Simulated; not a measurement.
# Cd2Te2, PBE: a self-consistent calculation at fixed positions

Program: an electronic-structure code (development build), plane waves with its own PAW datasets. The cell is strained, with displaced atoms. It was generated, and needn't be a real material.

## Input

Lengths are in Å, energies in eV and positions fractional. Keys for the starting density, mixing and convergence are left out.

```yaml
crystal:
  lattice:
    - [-3.143814, -0.065504, 3.204875]
    - [3.236325, 0.007855, 3.297385]
    - [0.07336, 6.642931, -0.057649]
  atoms:
    - { symbol: Cd, position: [0.992177, 0.989897, 0.990059] }
    - { symbol: Cd, position: [0.479595, 0.481794, 0.495783] }
    - { symbol: Te, position: [0.002868, 0.494111, 0.250301] }
    - { symbol: Te, position: [0.516052, 0.997769, 0.736463] }
kpoints:
  mp_grid: { grid: [4, 4, 3], shift: [0.5, 0.0, 0.0] }
magnetization:
  spin_polarized: false
scf:
  occupations: { method: fermi_dirac }
  lower_state_search: "off"
hamiltonian:
  pseudopotentials: { kind: paw }
  xc: pbe
basis:
  ecutwfc: 420
```

## Result

- Free energy: -30470.4698 eV per cell, -7617.6174 eV per atom (its zero depends on the PAW datasets)
- Energy extrapolated to zero smearing: -30470.4697 eV per cell
- Valence electrons: 72
- k-points at the start of the run: 24
- Spin: not polarised

Electrons near each atom are the smooth valence density's integral over a sphere (radii in Å: Cd 1.40, Te 1.40). The spheres may overlap, only waves up to 11 Å⁻¹ are summed, and the values aren't ionic charges.

| Atom | Electrons |
|---|---|
| Cd 1 | 18.72 |
| Cd 2 | 18.78 |
| Te 3 | 14.18 |
| Te 4 | 14.19 |

Long-wave Fourier components of the smooth valence density, as its integral over the cell times exp(-iG·r), in electrons:

| h k l | d, Å | Re | Im |
|---|---|---|---|
| 0 0 1 | 6.641 | -1.26 | 0.59 |
| 0 1 0 | 4.619 | 0.08 | -1.13 |
| 1 0 0 | 4.487 | 0.18 | -0.27 |
| 0 1 1 | 3.799 | 28.9 | 26.5 |
| 0 1 -1 | 3.785 | 30.2 | -21.0 |
| 1 0 -1 | 3.768 | 32.7 | 23.5 |
| 1 0 1 | 3.670 | 29.5 | -18.0 |
| 0 0 2 | 3.320 | 8.18 | 0.87 |
| 1 1 0 | 3.250 | 7.71 | 5.68 |
| 1 -1 0 | 3.188 | 8.26 | 1.68 |
| 1 1 -1 | 2.940 | 2.06 | -2.31 |
| 1 -1 -1 | 2.900 | 1.28 | -1.01 |
| 1 1 1 | 2.898 | 0.10 | -1.20 |
| 1 -1 1 | 2.849 | 0.24 | 0.09 |

This state isn't known to be the ground state.
